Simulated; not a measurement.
# Ru3B2Re, r2SCAN: a self-consistent calculation at fixed positions

Program: an electronic-structure code (development build), plane waves with its own PAW datasets. The cell is a known structure type with other elements put in, at an estimated volume. It was generated, and needn't be a real material.

## Input

Lengths are in Å, energies in eV and positions fractional. Keys for the starting density, mixing and convergence are left out.

```yaml
crystal:
  lattice:
    - [5.087679, 0.0, 0.0]
    - [-2.543839, 4.40606, 0.0]
    - [0.0, 0.0, 2.825466]
  atoms:
    - { symbol: Ru, position: [0.5, 0.0, 0.5] }
    - { symbol: Ru, position: [0.5, 0.5, 0.5] }
    - { symbol: Ru, position: [0.0, 0.5, 0.5] }
    - { symbol: B, position: [0.3333, 0.6667, 0.0] }
    - { symbol: B, position: [0.6666, 0.3333, 0.0] }
    - { symbol: Re, position: [0.0, 0.0, 0.0] }
kpoints:
  mp_grid: { grid: [4, 4, 6], shift: [0.0, 0.0, 0.5] }
magnetization:
  spin_polarized: false
scf:
  occupations: { method: fermi_dirac }
  lower_state_search: "off"
hamiltonian:
  pseudopotentials: { kind: paw }
  xc: r2scan
basis:
  ecutwfc: 500
```

## Result

- Free energy: -28864.0898 eV per cell, -4810.6816 eV per atom (its zero depends on the PAW datasets)
- Energy extrapolated to zero smearing: -28864.0453 eV per cell
- Valence electrons: 69
- k-points at the start of the run: 21
- Spin: not polarised

Electrons near each atom are the smooth valence density's integral over a sphere (radii in Å: Ru 1.40, B 1.15, Re 1.40). The spheres may overlap, only waves up to 11 Å⁻¹ are summed, and the values aren't ionic charges.

| Atom | Electrons |
|---|---|
| Ru 1 | 16.24 |
| Ru 2 | 16.23 |
| Ru 3 | 16.23 |
| B 4 | 3.87 |
| B 5 | 3.87 |
| Re 6 | 13.45 |

Long-wave Fourier components of the smooth valence density, as its integral over the cell times exp(-iG·r), in electrons:

| h k l | d, Å | Re | Im |
|---|---|---|---|
| 0 1 0 | 4.406 | -3.45 | 0.00 |
| 1 -1 0 | 4.406 | -3.46 | 0.00 |
| 1 0 0 | 4.406 | -3.46 | 0.00 |
| 0 0 1 | 2.825 | -17.3 | 0.00 |
| 1 1 0 | 2.544 | 0.59 | 0.00 |
| 1 -2 0 | 2.544 | 0.59 | 0.00 |
| 2 -1 0 | 2.544 | 0.59 | 0.00 |
| 0 1 1 | 2.378 | 12.6 | 0.00 |
| 0 1 -1 | 2.378 | 12.6 | 0.00 |
| 1 0 1 | 2.378 | 12.6 | 0.00 |
| 1 0 -1 | 2.378 | 12.6 | 0.00 |
| 1 -1 1 | 2.378 | 12.6 | 0.00 |
| 1 -1 -1 | 2.378 | 12.6 | 0.00 |
| 0 2 0 | 2.203 | 24.8 | 0.00 |

This state isn't known to be the ground state.
